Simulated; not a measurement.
# Mo5S2, r2SCAN: a self-consistent calculation at fixed positions

Program: an electronic-structure code (development build), plane waves with its own PAW datasets. The system is an isolated atom, molecule or cluster in a periodic box.

## Input

Lengths are in Å, energies in eV and positions fractional. Keys for the starting density, mixing and convergence are left out.

```yaml
crystal:
  lattice:
    - [13.521992, 0.0, 0.0]
    - [0.0, 12.393856, 0.0]
    - [0.0, 0.0, 13.303989]
  atoms:
    - { symbol: Mo, position: [0.520277891, 0.583915109, 0.480174986] }
    - { symbol: Mo, position: [0.350600609, 0.516232501, 0.499584154] }
    - { symbol: Mo, position: [0.492461297, 0.382513624, 0.483102714] }
    - { symbol: Mo, position: [0.42942788, 0.617486376, 0.643654336] }
    - { symbol: Mo, position: [0.579323318, 0.475934611, 0.635270649] }
    - { symbol: S, position: [0.438393913, 0.479548954, 0.356345664] }
    - { symbol: S, position: [0.649399391, 0.448863938, 0.469053406] }
kpoints:
  mp_grid: { grid: [1, 1, 1], shift: [0.0, 0.0, 0.0] }
magnetization:
  spin_polarized: false
scf:
  occupations: { method: gaussian, width: 0.1112 }
  lower_state_search: "off"
hamiltonian:
  pseudopotentials: { kind: paw }
  xc: r2scan
total_charge: 1
basis:
  ecutwfc: 500
```

## Result

- Free energy: -26631.6794 eV per cell, -3804.5256 eV per atom (its zero depends on the PAW datasets)
- Energy extrapolated to zero smearing: -26631.6439 eV per cell
- Valence electrons: 81
- k-points at the start of the run: 1
- Spin: not polarised

Electrons near each atom are the smooth valence density's integral over a sphere (radii in Å: Mo 1.40, S 1.32). The spheres may overlap, only waves up to 11 Å⁻¹ are summed, and the values aren't ionic charges.

| Atom | Electrons |
|---|---|
| Mo 1 | 12.97 |
| Mo 2 | 12.86 |
| Mo 3 | 13.01 |
| Mo 4 | 12.57 |
| Mo 5 | 12.59 |
| S 6 | 5.71 |
| S 7 | 5.50 |

Long-wave Fourier components of the smooth valence density, as its integral over the cell times exp(-iG·r), in electrons:

| h k l | d, Å | Re | Im |
|---|---|---|---|
| 1 0 0 | 13.522 | -67.2 | -6.58 |
| 0 0 1 | 13.304 | -66.3 | 11.7 |
| 0 1 0 | 12.394 | -68.8 | 3.44 |
| 1 0 1 | 9.483 | 53.7 | -4.46 |
| 1 0 -1 | 9.483 | 55.5 | 15.7 |
| 1 1 0 | 9.137 | 61.9 | 2.27 |
| 1 -1 0 | 9.137 | 50.8 | 8.25 |
| 0 1 1 | 9.069 | 50.0 | -10.4 |
| 0 1 -1 | 9.069 | 62.6 | 8.13 |
| 1 1 1 | 7.532 | -42.3 | 7.46 |
| 1 1 -1 | 7.532 | -56.9 | -15.2 |
| 1 -1 1 | 7.532 | -45.4 | -1.15 |
| 1 -1 -1 | 7.532 | -38.2 | -10.4 |
| 2 0 0 | 6.761 | 36.9 | 7.89 |

This state isn't known to be the ground state.
